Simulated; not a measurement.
# Ga4Cu4Gd3, PBEsol: a self-consistent calculation at fixed positions

Program: an electronic-structure code (development build), plane waves with its own PAW datasets. The cell is a known structure type with other elements put in, at an estimated volume. It was generated, and needn't be a real material.

## Input

Lengths are in Å, energies in eV and positions fractional. Keys for the starting density, mixing and convergence are left out.

```yaml
crystal:
  lattice:
    - [0.0, 0.0, 4.271153]
    - [0.0, -6.631075, 0.0]
    - [7.034419, 3.315537, -2.135577]
  atoms:
    - { symbol: Ga, position: [0.5, 0.799, 0.0] }
    - { symbol: Ga, position: [0.5, 0.201, 0.0] }
    - { symbol: Cu, position: [0.327, 0.141, 0.654] }
    - { symbol: Cu, position: [0.673, 0.859, 0.346] }
    - { symbol: Cu, position: [0.327, 0.513, 0.654] }
    - { symbol: Cu, position: [0.673, 0.487, 0.346] }
    - { symbol: Gd, position: [0.0, 0.5, 0.0] }
    - { symbol: Gd, position: [0.129, 0.129, 0.258] }
    - { symbol: Gd, position: [0.871, 0.871, 0.742] }
    - { symbol: Ga, position: [0.215, 0.715, 0.43] }
    - { symbol: Ga, position: [0.785, 0.285, 0.57] }
kpoints:
  mp_grid: { grid: [5, 3, 3], shift: [0.5, 0.0, 0.5] }
magnetization:
  spin_polarized: false
scf:
  occupations: { method: gaussian, width: 0.156 }
  lower_state_search: "off"
hamiltonian:
  pseudopotentials: { kind: paw }
  xc: pbesol
basis:
  ecutwfc: 420
```

## Result

- Free energy: -68994.7909 eV per cell, -6272.2537 eV per atom (its zero depends on the PAW datasets)
- Energy extrapolated to zero smearing: -68994.0970 eV per cell
- Valence electrons: 182
- k-points at the start of the run: 16
- Spin: not polarised

Electrons near each atom are the smooth valence density's integral over a sphere (radii in Å: Ga 1.40, Cu 1.40, Gd 1.40). The spheres may overlap, only waves up to 11 Å⁻¹ are summed, and the values aren't ionic charges.

| Atom | Electrons |
|---|---|
| Ga 1 | 12.25 |
| Ga 2 | 12.25 |
| Cu 3 | 18.69 |
| Cu 4 | 18.69 |
| Cu 5 | 18.69 |
| Cu 6 | 18.69 |
| Gd 7 | 15.81 |
| Gd 8 | 15.90 |
| Gd 9 | 15.90 |
| Ga 10 | 12.29 |
| Ga 11 | 12.29 |

Long-wave Fourier components of the smooth valence density, as its integral over the cell times exp(-iG·r), in electrons:

| h k l | d, Å | Re | Im |
|---|---|---|---|
| 0 0 1 | 7.034 | -24.1 | 0.00 |
| 0 1 0 | 5.998 | -5.03 | 0.00 |
| 0 1 -1 | 5.998 | -5.03 | 0.00 |
| 1 0 0 | 4.087 | -15.8 | 0.00 |
| 1 0 -1 | 4.087 | -15.8 | 0.00 |
| 0 1 1 | 3.829 | 12.0 | 0.00 |
| 0 1 -2 | 3.829 | 12.0 | 0.00 |
| 1 -1 0 | 3.591 | 10.6 | 0.00 |
| 1 1 -1 | 3.591 | 10.6 | 0.00 |
| 0 0 2 | 3.517 | -1.59 | 0.00 |
| 0 2 -1 | 3.316 | -4.45 | 0.00 |
| 1 1 0 | 3.198 | -14.1 | 0.00 |
| 1 -1 1 | 3.198 | -14.1 | 0.00 |
| 1 -1 -1 | 3.198 | -14.1 | 0.00 |

This state isn't known to be the ground state.
